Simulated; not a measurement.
# Zn3AsSe3, r2SCANh: a self-consistent calculation at fixed positions

Program: an electronic-structure code (development build), plane waves with its own PAW datasets. The cell is a known structure type with other elements put in, at an estimated volume. It was generated, and needn't be a real material.

## Input

Lengths are in Å, energies in eV and positions fractional. Keys for the starting density, mixing and convergence are left out.

```yaml
crystal:
  lattice:
    - [5.704348, 0.0, 0.0]
    - [-1.559885, 5.486922, 0.0]
    - [-1.559885, -2.065159, 5.08345]
  atoms:
    - { symbol: Zn, position: [0.9957, 0.9957, 0.6088] }
    - { symbol: Zn, position: [0.6088, 0.9957, 0.9957] }
    - { symbol: Zn, position: [0.9957, 0.6088, 0.9957] }
    - { symbol: As, position: [0.4458, 0.4458, 0.4458] }
    - { symbol: Se, position: [0.431, 0.431, 0.067] }
    - { symbol: Se, position: [0.067, 0.431, 0.431] }
    - { symbol: Se, position: [0.431, 0.067, 0.431] }
kpoints:
  mp_grid: { grid: [2, 2, 2], shift: [0, 0, 0] }
magnetization:
  spin_polarized: false
scf:
  occupations: { method: fermi_dirac, width: 0.0239 }
hamiltonian:
  pseudopotentials: { kind: paw }
  xc: r2scanh
basis:
  ecutwfc: 500
```

## Result

The hybrid ran on the mesh above. Its free energy and density were then corrected to a 4×4×4 mesh, by adding the change that an r2SCAN run showed between the two meshes.

- Free energy: -31269.2881 eV per cell, -4467.0412 eV per atom (its zero depends on the PAW datasets)
- Valence electrons: 99
- k-points at the start of the run: 4
- Spin: not polarised

Electrons near each atom are the smooth valence density's integral over a sphere (radii in Å: Zn 1.40, As 1.40, Se 1.40). The spheres may overlap, only waves up to 11 Å⁻¹ are summed, and the values aren't ionic charges.

| Atom | Electrons |
|---|---|
| Zn 1 | 10.77 |
| Zn 2 | 10.77 |
| Zn 3 | 10.77 |
| As 4 | 14.97 |
| Se 5 | 15.23 |
| Se 6 | 15.23 |
| Se 7 | 15.23 |

Long-wave Fourier components of the smooth valence density, as its integral over the cell times exp(-iG·r), in electrons:

| h k l | d, Å | Re | Im |
|---|---|---|---|
| 0 0 1 | 5.083 | -11.7 | -14.3 |
| 1 0 0 | 5.083 | -11.7 | -14.3 |
| 0 1 0 | 5.083 | -11.7 | -14.3 |
| 0 1 -1 | 4.552 | 2.99 | 0.00 |
| 1 0 -1 | 4.552 | 2.99 | 0.00 |
| 1 -1 0 | 4.552 | 2.99 | 0.00 |
| 1 -1 1 | 3.391 | -5.93 | 3.43 |
| 1 -1 -1 | 3.391 | -5.93 | -3.43 |
| 1 1 -1 | 3.391 | -5.93 | 3.43 |
| 0 1 1 | 3.064 | -12.1 | 25.3 |
| 1 0 1 | 3.064 | -12.1 | 25.3 |
| 1 1 0 | 3.064 | -12.1 | 25.3 |
| 0 1 -2 | 2.719 | -14.8 | 0.74 |
| 0 2 -1 | 2.719 | -14.8 | -0.74 |

This state isn't known to be the ground state.
